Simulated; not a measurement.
# Br6Ge2, r2SCAN: a self-consistent calculation at fixed positions

Program: an electronic-structure code (development build), plane waves with its own PAW datasets. The cell is a crystal's, with a point defect. It was generated, and needn't be a real material.

## Input

Lengths are in Å, energies in eV and positions fractional. Keys for the starting density, mixing and convergence are left out.

```yaml
crystal:
  lattice:
    - [3.388496, 5.858452, -0.008654]
    - [3.407127, -5.869255, 0.015011]
    - [2.432129, 0.010852, -7.313949]
  atoms:
    - { symbol: Br, position: [0.747251, 0.732176, 0.742959] }
    - { symbol: Br, position: [0.259634, 0.243911, 0.26281] }
    - { symbol: Br, position: [0.427849, 0.104063, 0.772371] }
    - { symbol: Ge, position: [0.881173, 0.562538, 0.234786] }
    - { symbol: Br, position: [0.570755, 0.888877, 0.236868] }
    - { symbol: Br, position: [0.124816, 0.425146, 0.745947] }
    - { symbol: Br, position: [0.46804, 0.458262, 0.662949] }
    - { symbol: Ge, position: [0.559002, 0.559146, 0.331253] }
kpoints:
  mp_grid: { grid: [3, 3, 3], shift: [0.5, 0.5, 0.5] }
magnetization:
  spin_polarized: false
scf:
  occupations: { method: fermi_dirac }
  lower_state_search: "off"
hamiltonian:
  pseudopotentials: { kind: paw }
  xc: r2scan
basis:
  ecutwfc: 500
```

## Result

- Free energy: -25356.2816 eV per cell, -3169.5352 eV per atom (its zero depends on the PAW datasets)
- Energy extrapolated to zero smearing: -25356.1711 eV per cell
- Valence electrons: 70
- k-points at the start of the run: 14
- Spin: not polarised

Electrons near each atom are the smooth valence density's integral over a sphere (radii in Å: Br 1.40, Ge 1.40). The spheres may overlap, only waves up to 11 Å⁻¹ are summed, and the values aren't ionic charges.

| Atom | Electrons |
|---|---|
| Br 1 | 6.23 |
| Br 2 | 6.08 |
| Br 3 | 6.15 |
| Ge 4 | 12.73 |
| Br 5 | 6.16 |
| Br 6 | 6.19 |
| Br 7 | 6.67 |
| Ge 8 | 13.47 |

Long-wave Fourier components of the smooth valence density, as its integral over the cell times exp(-iG·r), in electrons:

| h k l | d, Å | Re | Im |
|---|---|---|---|
| 0 0 1 | 7.316 | -7.63 | -13.1 |
| 1 -1 0 | 5.864 | 16.8 | -7.30 |
| 0 1 0 | 5.662 | -24.4 | 5.45 |
| 1 0 0 | 5.642 | -13.8 | 7.77 |
| 0 1 1 | 5.225 | 15.8 | 10.6 |
| 1 0 1 | 5.222 | 18.2 | 0.01 |
| 1 -1 1 | 4.585 | -15.5 | -4.25 |
| 1 -1 -1 | 4.567 | -3.19 | 1.96 |
| 0 1 -1 | 3.980 | -0.62 | -12.6 |
| 1 0 -1 | 3.967 | -3.01 | -1.48 |
| 0 0 2 | 3.658 | -36.3 | 4.35 |
| 1 0 2 | 3.551 | 2.32 | -13.4 |
| 0 1 2 | 3.548 | 12.7 | -6.95 |
| 1 1 1 | 3.368 | -19.2 | 4.72 |

This state isn't known to be the ground state.
